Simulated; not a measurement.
# Cs3C6Sc, a composed functional: a self-consistent calculation at fixed positions

Program: an electronic-structure code (development build), plane waves with its own PAW datasets. The cell is a known structure type with other elements put in, at an estimated volume. It was generated, and needn't be a real material.

## Input

Lengths are in Å, energies in eV and positions fractional. Keys for the starting density, mixing and convergence are left out.

```yaml
crystal:
  lattice:
    - [0.0, 4.814984, 4.814984]
    - [4.814984, 0.0, 4.814984]
    - [4.814984, 4.814984, 0.0]
  atoms:
    - { symbol: Cs, position: [0.25, 0.25, 0.25] }
    - { symbol: Cs, position: [0.75, 0.75, 0.75] }
    - { symbol: Cs, position: [0.5, 0.5, 0.5] }
    - { symbol: C, position: [0.238, 0.762, 0.762] }
    - { symbol: C, position: [0.762, 0.238, 0.762] }
    - { symbol: C, position: [0.762, 0.238, 0.238] }
    - { symbol: C, position: [0.238, 0.762, 0.238] }
    - { symbol: C, position: [0.762, 0.762, 0.238] }
    - { symbol: C, position: [0.238, 0.238, 0.762] }
    - { symbol: Sc, position: [0.0, 0.0, 0.0] }
kpoints:
  mp_grid: { grid: [3, 3, 3], shift: [0.0, 0.0, 0.0] }
magnetization:
  spin_polarized: false
scf:
  occupations: { method: fermi_dirac }
  lower_state_search: "off"
hamiltonian:
  pseudopotentials: { kind: paw }
  xc: { exchange: r2scan, correlation: pbesol }
basis:
  ecutwfc: 500
```

## Result

- Free energy: -20716.1818 eV per cell, -2071.6182 eV per atom (its zero depends on the PAW datasets)
- Energy extrapolated to zero smearing: -20715.9688 eV per cell
- Valence electrons: 62
- k-points at the start of the run: 4
- Spin: not polarised

Electrons near each atom are the smooth valence density's integral over a sphere (radii in Å: Cs 1.40, C 1.06, Sc 1.40). The spheres may overlap, only waves up to 11 Å⁻¹ are summed, and the values aren't ionic charges.

| Atom | Electrons |
|---|---|
| Cs 1 | 6.71 |
| Cs 2 | 6.71 |
| Cs 3 | 6.78 |
| C 4 | 3.18 |
| C 5 | 3.18 |
| C 6 | 3.18 |
| C 7 | 3.18 |
| C 8 | 3.18 |
| C 9 | 3.18 |
| Sc 10 | 9.80 |

Long-wave Fourier components of the smooth valence density, as its integral over the cell times exp(-iG·r), in electrons:

| h k l | d, Å | Re | Im |
|---|---|---|---|
| 0 0 1 | 5.560 | 4.34 | 0.00 |
| 0 1 0 | 5.560 | 4.34 | 0.00 |
| 1 0 0 | 5.560 | 4.34 | 0.00 |
| 1 1 1 | 5.560 | 4.34 | 0.00 |
| 0 1 1 | 4.815 | 9.32 | 0.00 |
| 1 0 1 | 4.815 | 9.32 | 0.00 |
| 1 1 0 | 4.815 | 9.32 | 0.00 |
| 0 1 -1 | 3.405 | 13.1 | 0.00 |
| 1 0 -1 | 3.405 | 13.1 | 0.00 |
| 1 1 2 | 3.405 | 13.1 | 0.00 |
| 1 2 1 | 3.405 | 13.1 | 0.00 |
| 1 -1 0 | 3.405 | 13.1 | 0.00 |
| 2 1 1 | 3.405 | 13.1 | 0.00 |
| 0 1 2 | 2.904 | 3.08 | 0.00 |

This state isn't known to be the ground state.
